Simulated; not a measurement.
# O6CoNa2H6, r2SCAN: a self-consistent calculation at fixed positions

Program: an electronic-structure code (development build), plane waves with its own PAW datasets. The cell is a known structure type with other elements put in, then strained and with its atoms displaced. It was generated, and needn't be a real material.

## Input

Lengths are in Å, energies in eV and positions fractional. Keys for the starting density, mixing and convergence are left out.

```yaml
crystal:
  lattice:
    - [2.906136, 5.031728, 0.000268]
    - [-2.90565, 5.031447, -0.000933]
    - [0.000979, -0.000313, 4.737696]
  atoms:
    - { symbol: O, position: [0.304693, 0.734049, 0.255771] }
    - { symbol: O, position: [0.983545, 0.286261, 0.252421] }
    - { symbol: O, position: [0.719982, 0.980887, 0.249386] }
    - { symbol: O, position: [0.719255, 0.263429, 0.742814] }
    - { symbol: O, position: [0.011365, 0.708682, 0.751683] }
    - { symbol: O, position: [0.288113, 0.017791, 0.737043] }
    - { symbol: Co, position: [0.996367, 0.002543, 0.015316] }
    - { symbol: Na, position: [0.330727, 0.349923, 0.002638] }
    - { symbol: Na, position: [0.67457, 0.658645, 0.005424] }
    - { symbol: H, position: [0.344056, 0.803457, 0.408043] }
    - { symbol: H, position: [0.862453, 0.344785, 0.408104] }
    - { symbol: H, position: [0.794149, 0.852137, 0.404406] }
    - { symbol: H, position: [0.648208, 0.195513, 0.596024] }
    - { symbol: H, position: [0.149437, 0.655026, 0.599325] }
    - { symbol: H, position: [0.201563, 0.148195, 0.602905] }
kpoints:
  mp_grid: { grid: [4, 4, 4], shift: [0.0, 0.0, 0.0] }
magnetization:
  spin_polarized: false
scf:
  occupations: { method: gaussian, width: 0.1773 }
  lower_state_search: "off"
hamiltonian:
  pseudopotentials: { kind: paw }
  xc: r2scan
basis:
  ecutwfc: 500
```

## Result

- Free energy: -11616.6402 eV per cell, -774.4427 eV per atom (its zero depends on the PAW datasets)
- Energy extrapolated to zero smearing: -11616.5722 eV per cell
- Valence electrons: 77
- k-points at the start of the run: 36
- Spin: not polarised

Electrons near each atom are the smooth valence density's integral over a sphere (radii in Å: O 0.95, Co 1.39, Na 1.40, H 0.66). The spheres may overlap, only waves up to 11 Å⁻¹ are summed, and the values aren't ionic charges.

| Atom | Electrons |
|---|---|
| O 1 | 5.87 |
| O 2 | 5.82 |
| O 3 | 5.79 |
| O 4 | 5.78 |
| O 5 | 5.76 |
| O 6 | 5.82 |
| Co 7 | 16.70 |
| Na 8 | 8.36 |
| Na 9 | 8.41 |
| H 10 | 1.22 |
| H 11 | 1.09 |
| H 12 | 1.02 |
| H 13 | 1.01 |
| H 14 | 0.96 |
| H 15 | 1.19 |

Long-wave Fourier components of the smooth valence density, as its integral over the cell times exp(-iG·r), in electrons:

| h k l | d, Å | Re | Im |
|---|---|---|---|
| 1 0 0 | 5.033 | 13.6 | 0.83 |
| 0 1 0 | 5.033 | 13.9 | 0.02 |
| 1 1 0 | 5.032 | 13.6 | -0.33 |
| 0 0 1 | 4.738 | 25.6 | -1.72 |
| 0 1 -1 | 3.450 | 2.28 | 1.33 |
| 1 0 1 | 3.450 | 7.99 | 0.16 |
| 1 1 -1 | 3.450 | 8.78 | 2.43 |
| 1 0 -1 | 3.449 | 4.49 | 1.39 |
| 1 1 1 | 3.449 | 3.14 | -0.58 |
| 0 1 1 | 3.449 | 6.42 | -0.91 |
| 1 -1 0 | 2.906 | 12.2 | 1.34 |
| 2 1 0 | 2.905 | 12.3 | 0.31 |
| 1 2 0 | 2.905 | 12.9 | -1.34 |
| 2 0 0 | 2.517 | -2.91 | 2.36 |

This state isn't known to be the ground state.
